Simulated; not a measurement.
# Rh3Sc, r2SCAN: a self-consistent calculation at fixed positions

Program: an electronic-structure code (development build), plane waves with its own PAW datasets. The cell matches entry 1538063 of the Crystallography Open Database, at 1.044 times its volume per atom.

## Input

Lengths are in Å, energies in eV and positions fractional. Keys for the starting density, mixing and convergence are left out.

```yaml
crystal:
  lattice:
    - [3.95412389, 0.0, 0.0]
    - [0.0, 3.95412389, 0.0]
    - [0.0, 0.0, 3.95412389]
  atoms:
    - { symbol: Rh, position: [0.0, 0.5, 0.5] }
    - { symbol: Rh, position: [0.5, 0.0, 0.5] }
    - { symbol: Rh, position: [0.5, 0.5, 0.0] }
    - { symbol: Sc, position: [0.0, 0.0, 0.0] }
kpoints:
  mp_grid: { grid: [5, 5, 5], shift: [0.0, 0.0, 0.0] }
magnetization:
  spin_polarized: false
scf:
  occupations: { method: gaussian, width: 0.0425 }
  lower_state_search: "off"
hamiltonian:
  pseudopotentials: { kind: paw }
  xc: r2scan
basis:
  ecutwfc: 500
```

## Result

- Free energy: -21388.9256 eV per cell, -5347.2314 eV per atom (its zero depends on the PAW datasets)
- Energy extrapolated to zero smearing: -21388.9233 eV per cell
- Valence electrons: 62
- k-points at the start of the run: 10
- Spin: not polarised

Electrons near each atom are the smooth valence density's integral over a sphere (radii in Å: Rh 1.40, Sc 1.40). The spheres may overlap, only waves up to 11 Å⁻¹ are summed, and the values aren't ionic charges.

| Atom | Electrons |
|---|---|
| Rh 1 | 16.32 |
| Rh 2 | 16.32 |
| Rh 3 | 16.32 |
| Sc 4 | 9.75 |

Long-wave Fourier components of the smooth valence density, as its integral over the cell times exp(-iG·r), in electrons:

| h k l | d, Å | Re | Im |
|---|---|---|---|
| 0 0 1 | 3.954 | -5.18 | 0.00 |
| 0 1 0 | 3.954 | -5.18 | 0.00 |
| 1 0 0 | 3.954 | -5.18 | 0.00 |
| 0 1 1 | 2.796 | -4.16 | 0.00 |
| 0 1 -1 | 2.796 | -4.16 | 0.00 |
| 1 0 1 | 2.796 | -4.16 | 0.00 |
| 1 0 -1 | 2.796 | -4.16 | 0.00 |
| 1 1 0 | 2.796 | -4.16 | 0.00 |
| 1 -1 0 | 2.796 | -4.16 | 0.00 |
| 1 1 1 | 2.283 | 28.8 | 0.00 |
| 1 1 -1 | 2.283 | 28.8 | 0.00 |
| 1 -1 1 | 2.283 | 28.8 | 0.00 |
| 1 -1 -1 | 2.283 | 28.8 | 0.00 |
| 0 0 2 | 1.977 | 23.6 | 0.00 |

This state isn't known to be the ground state.
